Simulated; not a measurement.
# MoO6MgSr2, RPBE: a self-consistent calculation at fixed positions

Program: an electronic-structure code (development build), plane waves with its own PAW datasets. The cell is a known structure type with other elements put in, then strained and with its atoms displaced. It was generated, and needn't be a real material.

## Input

Lengths are in Å, energies in eV and positions fractional. Keys for the starting density, mixing and convergence are left out.

```yaml
crystal:
  lattice:
    - [0.055359, 3.881009, 3.988442]
    - [4.071357, 0.003491, 4.040309]
    - [4.123502, 3.985022, -0.048654]
  atoms:
    - { symbol: Mo, position: [0.004856, 0.991078, 0.984207] }
    - { symbol: O, position: [0.73481, 0.25063, 0.272037] }
    - { symbol: O, position: [0.258756, 0.75556, 0.235983] }
    - { symbol: O, position: [0.247018, 0.758486, 0.757586] }
    - { symbol: O, position: [0.744717, 0.241199, 0.768343] }
    - { symbol: O, position: [0.245616, 0.261078, 0.746404] }
    - { symbol: O, position: [0.772081, 0.758265, 0.234569] }
    - { symbol: Mg, position: [0.518976, 0.495191, 0.509154] }
    - { symbol: Sr, position: [0.228965, 0.241321, 0.256148] }
    - { symbol: Sr, position: [0.749023, 0.764349, 0.752138] }
kpoints:
  mp_grid: { grid: [4, 4, 4], shift: [0.0, 0.0, 0.0] }
magnetization:
  spin_polarized: false
scf:
  occupations: { method: fermi_dirac }
  lower_state_search: "off"
hamiltonian:
  pseudopotentials: { kind: paw }
  xc: rpbe
basis:
  ecutwfc: 420
```

## Result

- Free energy: -17416.9570 eV per cell, -1741.6957 eV per atom (its zero depends on the PAW datasets)
- Energy extrapolated to zero smearing: -17416.9567 eV per cell
- Valence electrons: 80
- k-points at the start of the run: 36
- Spin: not polarised

Electrons near each atom are the smooth valence density's integral over a sphere (radii in Å: Mo 1.40, O 0.95, Mg 1.40, Sr 1.40). The spheres may overlap, only waves up to 11 Å⁻¹ are summed, and the values aren't ionic charges.

| Atom | Electrons |
|---|---|
| Mo 1 | 13.48 |
| O 2 | 5.66 |
| O 3 | 5.68 |
| O 4 | 5.75 |
| O 5 | 5.78 |
| O 6 | 5.67 |
| O 7 | 5.75 |
| Mg 8 | 10.00 |
| Sr 9 | 8.01 |
| Sr 10 | 8.01 |

Long-wave Fourier components of the smooth valence density, as its integral over the cell times exp(-iG·r), in electrons:

| h k l | d, Å | Re | Im |
|---|---|---|---|
| 0 0 1 | 4.712 | 2.86 | 1.45 |
| 1 1 1 | 4.635 | 1.05 | 2.17 |
| 0 1 0 | 4.631 | 3.64 | 0.17 |
| 1 0 0 | 4.550 | 2.85 | 0.67 |
| 0 1 1 | 4.069 | 15.5 | 3.08 |
| 1 1 0 | 4.038 | 15.7 | 0.42 |
| 1 0 1 | 3.929 | 15.4 | -1.35 |
| 1 2 1 | 2.868 | 13.8 | 2.40 |
| 1 1 2 | 2.865 | 13.8 | 1.85 |
| 1 0 -1 | 2.864 | 14.0 | -0.83 |
| 0 1 -1 | 2.852 | 14.1 | 1.82 |
| 1 -1 0 | 2.789 | 13.5 | -1.43 |
| 2 1 1 | 2.781 | 13.3 | 0.73 |
| 0 1 2 | 2.467 | 1.35 | 2.06 |

This state isn't known to be the ground state.
